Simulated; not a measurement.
# Ge2Ca4, a composed functional: a self-consistent calculation at fixed positions

Program: an electronic-structure code (development build), plane waves with its own PAW datasets. The cell matches entry 1535808 of the Crystallography Open Database, at 0.984 times its volume per atom.

## Input

Lengths are in Å, energies in eV and positions fractional. Keys for the starting density, mixing and convergence are left out.

```yaml
crystal:
  lattice:
    - [5.47738138, 0.0, 0.0]
    - [-2.73869069, 4.74354953, 0.0]
    - [0.0, 0.0, 7.13243179]
  atoms:
    - { symbol: Ge, position: [0.3333, 0.6667, 0.276] }
    - { symbol: Ge, position: [0.6666, 0.3333, 0.776] }
    - { symbol: Ca, position: [0.0, 0.0, 0.028] }
    - { symbol: Ca, position: [0.0, 0.0, 0.528] }
    - { symbol: Ca, position: [0.3333, 0.6667, 0.796] }
    - { symbol: Ca, position: [0.6666, 0.3333, 0.296] }
kpoints:
  mp_grid: { grid: [4, 4, 3], shift: [0.0, 0.0, 0.5] }
magnetization:
  spin_polarized: false
scf:
  occupations: { method: fermi_dirac }
  lower_state_search: "off"
hamiltonian:
  pseudopotentials: { kind: paw }
  xc: { exchange: { rpw86: 0.41, b88: 0.59 }, correlation: pbe }
basis:
  ecutwfc: 420
```

## Result

- Free energy: -15940.3507 eV per cell, -2656.7251 eV per atom (its zero depends on the PAW datasets)
- Energy extrapolated to zero smearing: -15940.3300 eV per cell
- Valence electrons: 68
- k-points at the start of the run: 17
- Spin: not polarised

Electrons near each atom are the smooth valence density's integral over a sphere (radii in Å: Ge 1.40, Ca 1.40). The spheres may overlap, only waves up to 11 Å⁻¹ are summed, and the values aren't ionic charges.

| Atom | Electrons |
|---|---|
| Ge 1 | 12.74 |
| Ge 2 | 12.74 |
| Ca 3 | 8.38 |
| Ca 4 | 8.38 |
| Ca 5 | 8.42 |
| Ca 6 | 8.42 |

Long-wave Fourier components of the smooth valence density, as the integral over the cell of the density times exp(-iG·r), in electrons:

| h k l | d, Å | Re | Im |
|---|---|---|---|
| 1 0 0 | 4.744 | -4.53 | -0.01 |
| 1 -1 0 | 4.744 | -4.53 | -0.01 |
| 0 1 0 | 4.744 | -4.52 | 0.00 |
| 1 0 1 | 3.950 | -7.88 | -0.20 |
| 1 0 -1 | 3.950 | 7.88 | -0.19 |
| 1 -1 1 | 3.950 | 7.88 | 0.20 |
| 1 -1 -1 | 3.950 | -7.88 | 0.19 |
| 0 1 1 | 3.950 | 7.88 | 0.19 |
| 0 1 -1 | 3.950 | -7.88 | 0.19 |
| 0 0 2 | 3.566 | -19.0 | 9.41 |
| 1 0 2 | 2.850 | 23.3 | -9.58 |
| 1 0 -2 | 2.850 | 23.3 | 9.59 |
| 1 -1 2 | 2.850 | 23.3 | -9.58 |
| 1 -1 -2 | 2.850 | 23.3 | 9.59 |

This state isn't known to be the ground state.
